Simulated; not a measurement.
# S2La2F2, a composed functional: a self-consistent calculation at fixed positions

Program: an electronic-structure code (development build), plane waves with its own PAW datasets. The cell is a known structure type with other elements put in, at an estimated volume. It was generated, and needn't be a real material.

## Input

Lengths are in Å, energies in eV and positions fractional. Keys for the starting density, mixing and convergence are left out.

```yaml
crystal:
  lattice:
    - [3.968248, 0.0, 0.0]
    - [0.0, 3.968248, 0.0]
    - [0.0, 0.0, 6.904491]
  atoms:
    - { symbol: S, position: [0.25, 0.25, 0.6493] }
    - { symbol: S, position: [0.75, 0.75, 0.3507] }
    - { symbol: La, position: [0.25, 0.25, 0.22921] }
    - { symbol: La, position: [0.75, 0.75, 0.77079] }
    - { symbol: F, position: [0.75, 0.25, 0.0] }
    - { symbol: F, position: [0.25, 0.75, 0.0] }
kpoints:
  mp_grid: { grid: [5, 5, 3], shift: [0.0, 0.0, 0.0] }
magnetization:
  spin_polarized: false
scf:
  occupations: { method: tetrahedron }
  lower_state_search: "off"
hamiltonian:
  pseudopotentials: { kind: paw }
  xc: { exchange: b88, correlation: lda }
basis:
  ecutwfc: 420
```

## Result

- Free energy: -16174.6100 eV per cell, -2695.7683 eV per atom (its zero depends on the PAW datasets)
- Valence electrons: 48
- k-points at the start of the run: 12
- Spin: not polarised

Electrons near each atom are the smooth valence density's integral over a sphere (radii in Å: S 1.32, La 1.40, F 0.96). The spheres may overlap, only waves up to 11 Å⁻¹ are summed, and the values aren't ionic charges.

| Atom | Electrons |
|---|---|
| S 1 | 5.52 |
| S 2 | 5.52 |
| La 3 | 8.19 |
| La 4 | 8.19 |
| F 5 | 6.77 |
| F 6 | 6.77 |

Long-wave Fourier components of the smooth valence density, as its integral over the cell times exp(-iG·r), in electrons:

| h k l | d, Å | Re | Im |
|---|---|---|---|
| 0 0 1 | 6.904 | 9.42 | 0.00 |
| 0 1 1 | 3.441 | -4.35 | 0.00 |
| 0 1 -1 | 3.441 | 4.35 | 0.00 |
| 1 0 1 | 3.441 | -4.35 | 0.00 |
| 1 0 -1 | 3.441 | 4.35 | 0.00 |
| 1 1 0 | 2.806 | -1.47 | 0.00 |
| 1 -1 0 | 2.806 | 1.47 | 0.00 |
| 0 1 2 | 2.605 | -5.53 | 0.00 |
| 0 1 -2 | 2.605 | 5.53 | 0.00 |
| 1 0 2 | 2.605 | -5.53 | 0.00 |
| 1 0 -2 | 2.605 | 5.53 | 0.00 |
| 1 1 1 | 2.599 | 11.8 | 0.00 |
| 1 1 -1 | 2.599 | 11.8 | 0.00 |
| 1 -1 1 | 2.599 | -11.8 | 0.00 |

This state isn't known to be the ground state.
